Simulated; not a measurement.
# SeLu, a composed functional: a self-consistent calculation at fixed positions

Program: an electronic-structure code (development build), plane waves with its own PAW datasets. The cell is a known structure type with other elements put in, at an estimated volume. It was generated, and needn't be a real material.

## Input

Lengths are in Å, energies in eV and positions fractional. Keys for the starting density, mixing and convergence are left out.

```yaml
crystal:
  lattice:
    - [0.0, 2.852407, 2.852407]
    - [2.852407, 0.0, 2.852407]
    - [2.852407, 2.852407, 0.0]
  atoms:
    - { symbol: Se, position: [0.5, 0.5, 0.5] }
    - { symbol: Lu, position: [0.0, 0.0, 0.0] }
kpoints:
  mp_grid: { grid: [6, 6, 6], shift: [0.0, 0.0, 0.0] }
magnetization:
  spin_polarized: false
scf:
  occupations: { method: fermi_dirac, width: 0.012 }
  lower_state_search: "off"
hamiltonian:
  pseudopotentials: { kind: paw }
  xc: { exchange: r2scan, correlation: pbe }
basis:
  ecutwfc: 500
```

## Result

- Free energy: -20222.7835 eV per cell, -10111.3917 eV per atom (its zero depends on the PAW datasets)
- Energy extrapolated to zero smearing: -20222.7832 eV per cell
- Valence electrons: 41
- k-points at the start of the run: 16
- Spin: not polarised

Electrons near each atom are the smooth valence density's integral over a sphere (radii in Å: Se 1.40, Lu 1.40). The spheres may overlap, only waves up to 11 Å⁻¹ are summed, and the values aren't ionic charges.

| Atom | Electrons |
|---|---|
| Se 1 | 15.24 |
| Lu 2 | 22.77 |

Long-wave Fourier components of the smooth valence density, as its integral over the cell times exp(-iG·r), in electrons:

| h k l | d, Å | Re | Im |
|---|---|---|---|
| 0 1 0 | 3.294 | 6.48 | 0.00 |
| 1 0 0 | 3.294 | 6.48 | 0.00 |
| 0 0 1 | 3.294 | 6.48 | 0.00 |
| 1 1 1 | 3.294 | 6.48 | 0.00 |
| 0 1 1 | 2.852 | 27.2 | 0.00 |
| 1 0 1 | 2.852 | 27.2 | 0.00 |
| 1 1 0 | 2.852 | 27.2 | 0.00 |
| 1 -1 0 | 2.017 | 20.5 | 0.00 |
| 0 1 -1 | 2.017 | 20.5 | 0.00 |
| 1 0 -1 | 2.017 | 20.5 | 0.00 |
| 1 1 2 | 2.017 | 20.5 | 0.00 |
| 1 2 1 | 2.017 | 20.5 | 0.00 |
| 2 1 1 | 2.017 | 20.5 | 0.00 |
| 1 -1 1 | 1.720 | 4.01 | 0.00 |

This state isn't known to be the ground state.
